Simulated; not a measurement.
# Pb2V2O6, PBE: a self-consistent calculation at fixed positions

Program: an electronic-structure code (development build), plane waves with its own PAW datasets. The cell is strained, with displaced atoms. It was generated, and needn't be a real material.

## Input

Lengths are in Å, energies in eV and positions fractional. Keys for the starting density, mixing and convergence are left out.

```yaml
crystal:
  lattice:
    - [7.825372, -0.005948, 0.004234]
    - [-0.002974, 3.885181, -0.002998]
    - [0.002603, -0.003686, 4.782394]
  atoms:
    - { symbol: Pb, position: [0.004128, 0.001158, 0.998856] }
    - { symbol: Pb, position: [0.505534, 0.999345, 0.991568] }
    - { symbol: V, position: [0.248542, 0.504087, 0.566726] }
    - { symbol: V, position: [0.752271, 0.496566, 0.572289] }
    - { symbol: O, position: [0.246359, 0.494211, 0.21489] }
    - { symbol: O, position: [0.747986, 0.493291, 0.211016] }
    - { symbol: O, position: [0.241681, 0.995447, 0.69397] }
    - { symbol: O, position: [0.74829, 0.001706, 0.685746] }
    - { symbol: O, position: [0.002435, 0.495647, 0.681451] }
    - { symbol: O, position: [0.506367, 0.49856, 0.692248] }
kpoints:
  mp_grid: { grid: [3, 5, 4], shift: [0.5, 0.5, 0.0] }
magnetization:
  spin_polarized: false
scf:
  occupations: { method: fermi_dirac }
  lower_state_search: "off"
hamiltonian:
  pseudopotentials: { kind: paw }
  xc: pbe
basis:
  ecutwfc: 420
```

## Result

- Free energy: -33045.6090 eV per cell, -3304.5609 eV per atom (its zero depends on the PAW datasets)
- Energy extrapolated to zero smearing: -33045.4734 eV per cell
- Valence electrons: 90
- k-points at the start of the run: 31
- Spin: not polarised

Electrons near each atom are the smooth valence density's integral over a sphere (radii in Å: Pb 1.40, V 1.40, O 0.95). The spheres may overlap, only waves up to 11 Å⁻¹ are summed, and the values aren't ionic charges.

| Atom | Electrons |
|---|---|
| Pb 1 | 11.85 |
| Pb 2 | 11.87 |
| V 3 | 13.11 |
| V 4 | 13.04 |
| O 5 | 5.65 |
| O 6 | 5.62 |
| O 7 | 5.65 |
| O 8 | 5.65 |
| O 9 | 5.65 |
| O 10 | 5.64 |

Long-wave Fourier components of the smooth valence density, as its integral over the cell times exp(-iG·r), in electrons:

| h k l | d, Å | Re | Im |
|---|---|---|---|
| 1 0 0 | 7.825 | 0.58 | 0.27 |
| 0 0 1 | 4.782 | -3.82 | 18.9 |
| 1 0 1 | 4.083 | -0.96 | -0.25 |
| 1 0 -1 | 4.079 | -0.23 | 0.39 |
| 2 0 0 | 3.913 | -10.7 | -2.59 |
| 0 1 0 | 3.885 | -10.6 | -0.48 |
| 1 -1 0 | 3.482 | -0.70 | 0.13 |
| 1 1 0 | 3.478 | 0.59 | -0.22 |
| 2 0 1 | 3.030 | 28.5 | 1.51 |
| 2 0 -1 | 3.027 | 27.1 | -2.78 |
| 0 1 -1 | 3.018 | 28.4 | -2.36 |
| 0 1 1 | 3.013 | 27.8 | 2.18 |
| 1 -1 1 | 2.817 | 1.14 | -0.66 |
| 1 1 -1 | 2.814 | -0.52 | -0.61 |

This state isn't known to be the ground state.
